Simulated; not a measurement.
# Ir2O6Cs2, r2SCAN: a self-consistent calculation at fixed positions

Program: an electronic-structure code (development build), plane waves with its own PAW datasets. The cell is a known structure type with other elements put in, at an estimated volume. It was generated, and needn't be a real material.

## Input

Lengths are in Å, energies in eV and positions fractional. Keys for the starting density, mixing and convergence are left out.

```yaml
crystal:
  lattice:
    - [3.87853848, 0.0, 0.0]
    - [0.0, 3.87853848, 0.0]
    - [0.0, 0.0, 7.75707696]
  atoms:
    - { symbol: Ir, position: [0.0, 0.0, 0.0], spin: 4.0 }
    - { symbol: Ir, position: [0.0, 0.0, 0.5], spin: -4.0 }
    - { symbol: O, position: [0.5, 0.0, 0.0] }
    - { symbol: O, position: [0.5, 0.0, 0.5] }
    - { symbol: O, position: [0.0, 0.5, 0.0] }
    - { symbol: O, position: [0.0, 0.5, 0.5] }
    - { symbol: O, position: [0.0, 0.0, 0.25] }
    - { symbol: O, position: [0.0, 0.0, 0.75] }
    - { symbol: Cs, position: [0.5, 0.5, 0.25] }
    - { symbol: Cs, position: [0.5, 0.5, 0.75] }
kpoints:
  mp_grid: { grid: [5, 5, 3], shift: [0.0, 0.0, 0.5] }
magnetization:
  spin_polarized: true
scf:
  occupations: { method: fermi_dirac }
hamiltonian:
  pseudopotentials: { kind: paw }
  xc: r2scan
basis:
  ecutwfc: 500
```

## Result

- Free energy: -38671.8008 eV per cell, -3867.1801 eV per atom (its zero depends on the PAW datasets)
- Energy extrapolated to zero smearing: -38671.6916 eV per cell
- Valence electrons: 88
- k-points at the start of the run: 12
- Spin: collinear
- Total spin moment of the cell: about 0.0 μB

Electrons near each atom are the smooth valence density's integral over a sphere (radii in Å: Ir 1.40, O 0.95, Cs 1.40). The spheres may overlap, only waves up to 11 Å⁻¹ are summed, and the values aren't ionic charges. The spin moments are the program's own, from other spheres that don't overlap.

| Atom | Electrons | Spin moment, μB |
|---|---|---|
| Ir 1 | 16.78 | 0.15 |
| Ir 2 | 16.78 | -0.15 |
| O 3 | 5.81 | 0.07 |
| O 4 | 5.81 | -0.07 |
| O 5 | 5.81 | 0.07 |
| O 6 | 5.81 | -0.07 |
| O 7 | 5.81 | 0.00 |
| O 8 | 5.81 | 0.00 |
| Cs 9 | 6.93 | 0.00 |
| Cs 10 | 6.93 | 0.00 |

Long-wave Fourier components of the smooth valence density, as its integral over the cell times exp(-iG·r), in electrons:

| h k l | d, Å | Re | Im |
|---|---|---|---|
| 0 0 2 | 3.878 | 24.5 | 0.00 |
| 0 1 0 | 3.878 | 24.5 | 0.00 |
| 1 0 0 | 3.878 | 24.5 | 0.00 |
| 0 1 2 | 2.743 | 14.1 | 0.00 |
| 0 1 -2 | 2.743 | 14.1 | 0.00 |
| 1 0 2 | 2.743 | 14.1 | 0.00 |
| 1 0 -2 | 2.743 | 14.1 | 0.00 |
| 1 1 0 | 2.743 | 14.1 | 0.00 |
| 1 -1 0 | 2.743 | 14.1 | 0.00 |
| 1 1 2 | 2.239 | -9.55 | 0.00 |
| 1 1 -2 | 2.239 | -9.55 | 0.00 |
| 1 -1 2 | 2.239 | -9.55 | 0.00 |
| 1 -1 -2 | 2.239 | -9.55 | 0.00 |
| 0 0 4 | 1.939 | 29.0 | 0.00 |

This state isn't known to be the ground state.
